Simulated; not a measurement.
# Rb2Mo2S2, r2SCAN with spin-orbit coupling: a self-consistent calculation at fixed positions

Program: an electronic-structure code (development build), plane waves with its own PAW datasets. The cell is a known structure type with other elements put in, at an estimated volume. It was generated, and needn't be a real material.

## Input

Lengths are in Å, energies in eV and positions fractional. Keys for the starting density, mixing and convergence are left out.

```yaml
crystal:
  lattice:
    - [3.29745, 4.032535, 0.0]
    - [3.29745, -4.032535, 0.0]
    - [0.0, 0.0, -6.552186]
  atoms:
    - { symbol: Rb, position: [0.3753, 0.6247, 0.75] }
    - { symbol: Rb, position: [0.6247, 0.3753, 0.25] }
    - { symbol: Mo, position: [0.0, 0.0, 0.0] }
    - { symbol: Mo, position: [0.0, 0.0, 0.5] }
    - { symbol: S, position: [0.8, 0.2, 0.75] }
    - { symbol: S, position: [0.2, 0.8, 0.25] }
kpoints:
  mp_grid: { grid: [4, 4, 3], shift: [0.5, 0.5, 0.5] }
magnetization:
  noncollinear: true
  spin_orbit: true
scf:
  occupations: { method: gaussian, width: 0.0364 }
hamiltonian:
  pseudopotentials: { kind: paw_fr }
  xc: r2scan
basis:
  ecutwfc: 500
```

## Result

- Free energy: -18279.4934 eV per cell, -3046.5822 eV per atom (its zero depends on the PAW datasets)
- Energy extrapolated to zero smearing: -18279.4870 eV per cell
- Valence electrons: 58
- k-points at the start of the run: 12
- Spin: spinor wavefunctions, with every site's spin moment under 0.01 μB

Electrons near each atom are the smooth valence density's integral over a sphere (radii in Å: Rb 1.40, Mo 1.40, S 1.32). The spheres may overlap, only waves up to 11 Å⁻¹ are summed, and the values aren't ionic charges.

| Atom | Electrons |
|---|---|
| Rb 1 | 7.49 |
| Rb 2 | 7.49 |
| Mo 3 | 12.51 |
| Mo 4 | 12.51 |
| S 5 | 5.53 |
| S 6 | 5.53 |

Long-wave Fourier components of the smooth valence density, as its integral over the cell times exp(-iG·r), in electrons:

| h k l | d, Å | Re | Im |
|---|---|---|---|
| 0 1 0 | 5.105 | 15.8 | 0.00 |
| 1 0 0 | 5.105 | 15.8 | 0.00 |
| 1 -1 0 | 4.032 | 13.5 | 0.00 |
| 0 1 1 | 4.027 | -0.65 | 0.00 |
| 0 1 -1 | 4.027 | 0.65 | 0.00 |
| 1 0 1 | 4.027 | 0.65 | 0.00 |
| 1 0 -1 | 4.027 | -0.65 | 0.00 |
| 1 -1 1 | 3.434 | -13.4 | 0.00 |
| 1 -1 -1 | 3.434 | 13.4 | 0.00 |
| 1 1 0 | 3.297 | 31.8 | 0.00 |
| 0 0 2 | 3.276 | 1.31 | 0.00 |
| 0 1 2 | 2.757 | 17.8 | 0.00 |
| 0 1 -2 | 2.757 | 17.8 | 0.00 |
| 1 0 2 | 2.757 | 17.8 | 0.00 |

A later search on this cell and these settings reached a state 425 meV per atom lower, so the state above isn't the ground state.
